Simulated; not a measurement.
# Ta4Ga10, a composed functional: a self-consistent calculation at fixed positions

Program: an electronic-structure code (development build), plane waves with its own PAW datasets. The cell is a known structure type with other elements put in, at an estimated volume, with no exact symmetry. It was generated, and needn't be a real material.

## Input

Lengths are in Å, energies in eV and positions fractional. Keys for the starting density, mixing and convergence are left out.

```yaml
crystal:
  lattice:
    - [9.30354545, 0.02835569, -0.08763517]
    - [0.02835569, 9.317705, -0.22541973]
    - [-0.02631606, -0.06769106, 2.83445754]
  atoms:
    - { symbol: Ta, position: [0.312591, 0.830108, 0.534133] }
    - { symbol: Ta, position: [0.190214, 0.316134, 0.516242] }
    - { symbol: Ta, position: [0.671756, 0.186151, 0.528396] }
    - { symbol: Ta, position: [0.825903, 0.691509, 0.516795] }
    - { symbol: Ga, position: [0.295589, 0.56863, 0.010978] }
    - { symbol: Ga, position: [0.433041, 0.298501, 0.990754] }
    - { symbol: Ga, position: [0.69552, 0.447211, 0.029381] }
    - { symbol: Ga, position: [0.547951, 0.713989, 0.976311] }
    - { symbol: Ga, position: [0.801206, 0.942868, 0.002177] }
    - { symbol: Ga, position: [0.940534, 0.210986, 0.003959] }
    - { symbol: Ga, position: [0.208923, 0.06743, 0.010906] }
    - { symbol: Ga, position: [0.048068, 0.800168, 0.016288] }
    - { symbol: Ga, position: [0.491885, 0.995095, 0.009359] }
    - { symbol: Ga, position: [0.025867, 0.500078, 0.039971] }
kpoints:
  mp_grid: { grid: [2, 2, 6], shift: [0.0, 0.5, 0.0] }
magnetization:
  spin_polarized: false
scf:
  occupations: { method: fermi_dirac }
  lower_state_search: "off"
hamiltonian:
  pseudopotentials: { kind: paw }
  xc: { exchange: rpw86, correlation: lda }
basis:
  ecutwfc: 420
```

## Result

- Free energy: -78835.6650 eV per cell, -5631.1189 eV per atom (its zero depends on the PAW datasets)
- Energy extrapolated to zero smearing: -78835.5821 eV per cell
- Valence electrons: 182
- k-points at the start of the run: 12
- Spin: not polarised

Electrons near each atom are the smooth valence density's integral over a sphere (radii in Å: Ta 1.40, Ga 1.40). The spheres may overlap, only waves up to 11 Å⁻¹ are summed, and the values aren't ionic charges.

| Atom | Electrons |
|---|---|
| Ta 1 | 11.32 |
| Ta 2 | 11.41 |
| Ta 3 | 11.18 |
| Ta 4 | 11.24 |
| Ga 5 | 12.19 |
| Ga 6 | 12.24 |
| Ga 7 | 12.09 |
| Ga 8 | 12.16 |
| Ga 9 | 12.20 |
| Ga 10 | 12.08 |
| Ga 11 | 12.24 |
| Ga 12 | 12.25 |
| Ga 13 | 12.28 |
| Ga 14 | 12.23 |

Long-wave Fourier components of the smooth valence density, as its integral over the cell times exp(-iG·r), in electrons:

| h k l | d, Å | Re | Im |
|---|---|---|---|
| 0 1 0 | 9.310 | 1.59 | 0.49 |
| 1 0 0 | 9.302 | -0.86 | -4.64 |
| 1 1 0 | 6.598 | -7.52 | 2.37 |
| 1 -1 0 | 6.562 | -4.67 | 0.20 |
| 0 2 0 | 4.655 | -9.64 | 2.78 |
| 2 0 0 | 4.651 | -6.04 | 1.07 |
| 1 2 0 | 4.172 | 2.70 | -2.08 |
| 2 1 0 | 4.170 | -7.78 | 8.43 |
| 1 -2 0 | 4.154 | -4.44 | -1.31 |
| 2 -1 0 | 4.152 | 7.76 | 2.79 |
| 2 2 0 | 3.299 | -17.4 | -1.96 |
| 2 -2 0 | 3.281 | -15.4 | -6.48 |
| 0 3 0 | 3.103 | -1.69 | 2.37 |
| 3 0 0 | 3.101 | 1.24 | 0.32 |

This state isn't known to be the ground state.
